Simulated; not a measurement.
# Mn2N6C6Na2, r2SCAN: a self-consistent calculation at fixed positions

Program: an electronic-structure code (development build), plane waves with its own PAW datasets. The cell is disordered. It was generated, and needn't be a real material.

## Input

Lengths are in Å, energies in eV and positions fractional. Keys for the starting density, mixing and convergence are left out.

```yaml
crystal:
  lattice:
    - [6.469982, 0.33376, 0.387327]
    - [-0.008477, 5.83981, -0.918132]
    - [-0.422625, -0.778248, 6.576875]
  atoms:
    - { symbol: Mn, position: [0.10126, 0.667616, 0.752508] }
    - { symbol: Mn, position: [0.932187, 0.505969, 0.305947] }
    - { symbol: "N", position: [0.622257, 0.047859, 0.113603] }
    - { symbol: "N", position: [0.525803, 0.227622, 0.708524] }
    - { symbol: "N", position: [0.288313, 0.534397, 0.042154] }
    - { symbol: "N", position: [0.983426, 0.137756, 0.64198] }
    - { symbol: "N", position: [0.586295, 0.891215, 0.735651] }
    - { symbol: "N", position: [0.862221, 0.033688, 0.894192] }
    - { symbol: C, position: [0.501521, 0.596283, 0.829797] }
    - { symbol: C, position: [0.627866, 0.697492, 0.141572] }
    - { symbol: C, position: [0.774626, 0.426922, 0.664508] }
    - { symbol: C, position: [0.288009, 0.988142, 0.633998] }
    - { symbol: C, position: [0.738272, 0.093199, 0.422592] }
    - { symbol: C, position: [0.143185, 0.214059, 0.927936] }
    - { symbol: Na, position: [0.447021, 0.447486, 0.395308] }
    - { symbol: Na, position: [0.12993, 0.976922, 0.237875] }
kpoints:
  mp_grid: { grid: [3, 3, 3], shift: [0.0, 0.0, 0.0] }
magnetization:
  spin_polarized: false
scf:
  occupations: { method: tetrahedron }
  lower_state_search: "off"
hamiltonian:
  pseudopotentials: { kind: paw }
  xc: r2scan
basis:
  ecutwfc: 500
```

## Result

- Free energy: -14547.1832 eV per cell, -909.1990 eV per atom (its zero depends on the PAW datasets)
- Valence electrons: 102
- k-points at the start of the run: 14
- Spin: not polarised

Electrons near each atom are the smooth valence density's integral over a sphere (radii in Å: Mn 1.40, N 1.02, C 1.06, Na 1.40). The spheres may overlap, only waves up to 11 Å⁻¹ are summed, and the values aren't ionic charges.

| Atom | Electrons |
|---|---|
| Mn 1 | 13.71 |
| Mn 2 | 13.68 |
| N 3 | 4.22 |
| N 4 | 4.26 |
| N 5 | 4.32 |
| N 6 | 4.31 |
| N 7 | 4.20 |
| N 8 | 4.21 |
| C 9 | 3.09 |
| C 10 | 3.00 |
| C 11 | 3.10 |
| C 12 | 3.05 |
| C 13 | 3.01 |
| C 14 | 3.03 |
| Na 15 | 8.22 |
| Na 16 | 8.19 |

Long-wave Fourier components of the smooth valence density, as its integral over the cell times exp(-iG·r), in electrons:

| h k l | d, Å | Re | Im |
|---|---|---|---|
| 1 0 0 | 6.485 | 11.5 | -1.89 |
| 0 0 1 | 6.390 | -3.39 | 4.66 |
| 0 1 0 | 5.688 | -8.22 | 3.10 |
| 0 1 -1 | 4.965 | 11.4 | -0.84 |
| 1 0 1 | 4.553 | 4.02 | -5.19 |
| 1 0 -1 | 4.551 | -5.41 | -1.30 |
| 1 1 0 | 4.361 | 5.10 | 8.09 |
| 1 -1 0 | 4.196 | -8.80 | -2.60 |
| 1 1 -1 | 4.008 | 9.54 | -2.22 |
| 1 -1 1 | 3.880 | -0.81 | 4.21 |
| 0 1 1 | 3.774 | 1.67 | 11.8 |
| 1 1 1 | 3.299 | -12.2 | 7.59 |
| 2 0 0 | 3.243 | 15.0 | -9.72 |
| 1 -1 -1 | 3.225 | 7.31 | 16.2 |

This state isn't known to be the ground state.
